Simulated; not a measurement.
# Bi2Cm2, PBE: a self-consistent calculation at fixed positions

Program: an electronic-structure code (development build), plane waves with its own PAW datasets. The cell is strained, with displaced atoms. It was generated, and needn't be a real material.

## Input

Lengths are in Å, energies in eV and positions fractional. Keys for the starting density, mixing and convergence are left out.

```yaml
crystal:
  lattice:
    - [-3.099381, 6.18795, 3.067633]
    - [3.136135, -0.008286, 3.120959]
    - [3.138307, 3.118667, -0.010458]
  atoms:
    - { symbol: Bi, position: [0.986923, 0.007723, 0.0149] }
    - { symbol: Bi, position: [0.519117, 0.509463, 0.042077] }
    - { symbol: Cm, position: [0.261695, 0.782925, 0.5508] }
    - { symbol: Cm, position: [0.755921, 0.255255, 0.534771] }
kpoints:
  mp_grid: { grid: [3, 5, 5], shift: [0.5, 0.5, 0.5] }
magnetization:
  spin_polarized: false
scf:
  occupations: { method: gaussian, width: 0.2679 }
  lower_state_search: "off"
hamiltonian:
  pseudopotentials: { kind: paw }
  xc: pbe
basis:
  ecutwfc: 420
```

## Result

- Free energy: -57174.9053 eV per cell, -14293.7263 eV per atom (its zero depends on the PAW datasets)
- Energy extrapolated to zero smearing: -57174.0952 eV per cell
- Valence electrons: 66
- k-points at the start of the run: 38
- Spin: not polarised

Electrons near each atom are the smooth valence density's integral over a sphere (radii in Å: Bi 1.40, Cm 1.40). The spheres may overlap, only waves up to 11 Å⁻¹ are summed, and the values aren't ionic charges.

| Atom | Electrons |
|---|---|
| Bi 1 | 13.09 |
| Bi 2 | 13.10 |
| Cm 3 | 15.47 |
| Cm 4 | 15.56 |

Long-wave Fourier components of the smooth valence density, as its integral over the cell times exp(-iG·r), in electrons:

| h k l | d, Å | Re | Im |
|---|---|---|---|
| 1 0 0 | 7.140 | -0.52 | 2.72 |
| 0 1 1 | 3.777 | -2.58 | 2.99 |
| 0 1 0 | 3.771 | 2.05 | -0.16 |
| 1 0 1 | 3.769 | 2.25 | 3.06 |
| 0 0 1 | 3.615 | -3.28 | 2.68 |
| 1 -1 0 | 3.611 | -3.75 | -0.81 |
| 1 1 1 | 3.598 | -2.22 | 5.01 |
| 2 0 0 | 3.570 | -3.97 | 1.80 |
| 1 -1 -1 | 3.128 | 34.9 | 10.0 |
| 1 1 0 | 3.113 | 35.8 | -4.64 |
| 2 0 1 | 3.108 | 33.8 | -10.7 |
| 1 0 -1 | 2.864 | -0.62 | 0.11 |
| 2 -1 0 | 2.860 | -0.99 | 2.93 |
| 2 1 1 | 2.844 | 3.94 | 2.65 |

This state isn't known to be the ground state.
